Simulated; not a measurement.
# Co3S2Sn2, r2SCAN: a self-consistent calculation at fixed positions

Program: an electronic-structure code (development build), plane waves with its own PAW datasets. The cell is strained, with displaced atoms. It was generated, and needn't be a real material.

## Input

Lengths are in Å, energies in eV and positions fractional. Keys for the starting density, mixing and convergence are left out.

```yaml
crystal:
  lattice:
    - [2.671548, 4.635537, 0.007182]
    - [-2.711164, 4.658409, 0.022761]
    - [0.00048, -3.083858, 4.374675]
  atoms:
    - { symbol: Co, position: [0.996552, 0.003991, 0.494563] }
    - { symbol: Co, position: [0.493881, 0.991227, 0.489265] }
    - { symbol: Co, position: [0.993106, 0.482535, 0.499358] }
    - { symbol: S, position: [0.273525, 0.285803, 0.825212] }
    - { symbol: S, position: [0.706301, 0.732453, 0.141704] }
    - { symbol: Sn, position: [0.502344, 0.496722, 0.500249] }
    - { symbol: Sn, position: [0.005756, 0.000468, 0.009775] }
kpoints:
  mp_grid: { grid: [4, 4, 4], shift: [0.5, 0.5, 0.5] }
magnetization:
  spin_polarized: true
scf:
  occupations: { method: fermi_dirac }
hamiltonian:
  pseudopotentials: { kind: paw }
  xc: r2scan
basis:
  ecutwfc: 500
```

## Result

- Free energy: -29285.2899 eV per cell, -4183.6128 eV per atom (its zero depends on the PAW datasets)
- Energy extrapolated to zero smearing: -29285.2494 eV per cell
- Valence electrons: 91
- k-points at the start of the run: 32
- Spin: collinear
- Total spin moment of the cell: about -1.1 μB

Electrons near each atom are the smooth valence density's integral over a sphere (radii in Å: Co 1.39, S 1.32, Sn 1.40). The spheres may overlap, only waves up to 11 Å⁻¹ are summed, and the values aren't ionic charges. The spin moments are the program's own, from other spheres that don't overlap.

| Atom | Electrons | Spin moment, μB |
|---|---|---|
| Co 1 | 17.22 | -0.45 |
| Co 2 | 17.25 | -0.46 |
| Co 3 | 17.27 | -0.43 |
| S 4 | 5.83 | 0.01 |
| S 5 | 5.59 | 0.01 |
| Sn 6 | 12.31 | 0.02 |
| Sn 7 | 12.28 | 0.03 |

Long-wave Fourier components of the smooth valence density, as its integral over the cell times exp(-iG·r), in electrons:

| h k l | d, Å | Re | Im |
|---|---|---|---|
| 0 1 0 | 4.417 | 13.4 | -1.35 |
| 0 0 1 | 4.385 | -39.5 | -1.72 |
| 1 0 0 | 4.374 | 12.9 | 0.06 |
| 1 1 -1 | 4.373 | 12.9 | 3.44 |
| 1 1 0 | 3.807 | -1.04 | -3.89 |
| 0 1 -1 | 3.796 | -1.16 | 4.32 |
| 1 0 -1 | 3.795 | -1.28 | -0.39 |
| 0 1 1 | 2.700 | 5.91 | -0.39 |
| 1 2 -1 | 2.695 | 7.30 | -1.68 |
| 1 -1 0 | 2.691 | 6.91 | 1.57 |
| 1 0 1 | 2.681 | 5.58 | -0.27 |
| 1 1 -2 | 2.676 | 5.73 | -2.06 |
| 2 1 -1 | 2.675 | 6.66 | 1.40 |
| 1 2 0 | 2.305 | 12.0 | 0.41 |

This state isn't known to be the ground state.
